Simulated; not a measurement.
# Mo6Sb8, PBE: a self-consistent calculation at fixed positions

Program: an electronic-structure code (development build), plane waves with its own PAW datasets. The cell is a known structure type with other elements put in, at an estimated volume. It was generated, and needn't be a real material.

## Input

Lengths are in Å, energies in eV and positions fractional. Keys for the starting density, mixing and convergence are left out.

```yaml
crystal:
  lattice:
    - [4.823294, 2.784726, 3.687794]
    - [-4.823294, 2.784726, 3.687794]
    - [0.0, -5.569462, 3.687794]
  atoms:
    - { symbol: Mo, position: [0.95521, 0.25991, 0.08152] }
    - { symbol: Mo, position: [0.08152, 0.95521, 0.25991] }
    - { symbol: Mo, position: [0.25991, 0.08152, 0.95521] }
    - { symbol: Mo, position: [0.04479, 0.74009, 0.91848] }
    - { symbol: Mo, position: [0.91848, 0.04479, 0.74009] }
    - { symbol: Mo, position: [0.74009, 0.91848, 0.04479] }
    - { symbol: Sb, position: [0.29112, 0.29112, 0.29112] }
    - { symbol: Sb, position: [0.70888, 0.70888, 0.70888] }
    - { symbol: Sb, position: [0.87742, 0.61856, 0.24499] }
    - { symbol: Sb, position: [0.24499, 0.87742, 0.61856] }
    - { symbol: Sb, position: [0.61856, 0.24499, 0.87742] }
    - { symbol: Sb, position: [0.12258, 0.38144, 0.75501] }
    - { symbol: Sb, position: [0.75501, 0.12258, 0.38144] }
    - { symbol: Sb, position: [0.38144, 0.75501, 0.12258] }
kpoints:
  mp_grid: { grid: [3, 3, 3], shift: [0.5, 0.5, 0.5] }
magnetization:
  spin_polarized: false
scf:
  occupations: { method: fermi_dirac }
  lower_state_search: "off"
hamiltonian:
  pseudopotentials: { kind: paw }
  xc: pbe
basis:
  ecutwfc: 420
```

## Result

- Free energy: -81605.1534 eV per cell, -5828.9395 eV per atom (its zero depends on the PAW datasets)
- Energy extrapolated to zero smearing: -81604.9931 eV per cell
- Valence electrons: 204
- k-points at the start of the run: 6
- Spin: not polarised

Electrons near each atom are the smooth valence density's integral over a sphere (radii in Å: Mo 1.40, Sb 1.40). The spheres may overlap, only waves up to 11 Å⁻¹ are summed, and the values aren't ionic charges.

| Atom | Electrons |
|---|---|
| Mo 1 | 13.37 |
| Mo 2 | 13.37 |
| Mo 3 | 13.37 |
| Mo 4 | 13.37 |
| Mo 5 | 13.37 |
| Mo 6 | 13.37 |
| Sb 7 | 13.31 |
| Sb 8 | 13.31 |
| Sb 9 | 13.38 |
| Sb 10 | 13.38 |
| Sb 11 | 13.38 |
| Sb 12 | 13.38 |
| Sb 13 | 13.38 |
| Sb 14 | 13.38 |

Long-wave Fourier components of the smooth valence density, as its integral over the cell times exp(-iG·r), in electrons:

| h k l | d, Å | Re | Im |
|---|---|---|---|
| 0 0 1 | 6.667 | 37.1 | 0.00 |
| 0 1 0 | 6.667 | 37.1 | 0.00 |
| 1 0 0 | 6.667 | 37.1 | 0.00 |
| 0 1 -1 | 4.823 | 7.44 | 0.00 |
| 1 0 -1 | 4.823 | 7.44 | 0.00 |
| 1 -1 0 | 4.823 | 7.44 | 0.00 |
| 0 1 1 | 4.612 | 2.41 | 0.00 |
| 1 0 1 | 4.612 | 2.41 | 0.00 |
| 1 1 0 | 4.612 | 2.41 | 0.00 |
| 1 1 -1 | 3.908 | -4.05 | 0.00 |
| 1 -1 1 | 3.908 | -4.05 | 0.00 |
| 1 -1 -1 | 3.908 | -4.05 | 0.00 |
| 1 1 1 | 3.688 | -5.15 | 0.00 |
| 0 0 2 | 3.333 | -27.3 | 0.00 |

This state isn't known to be the ground state.
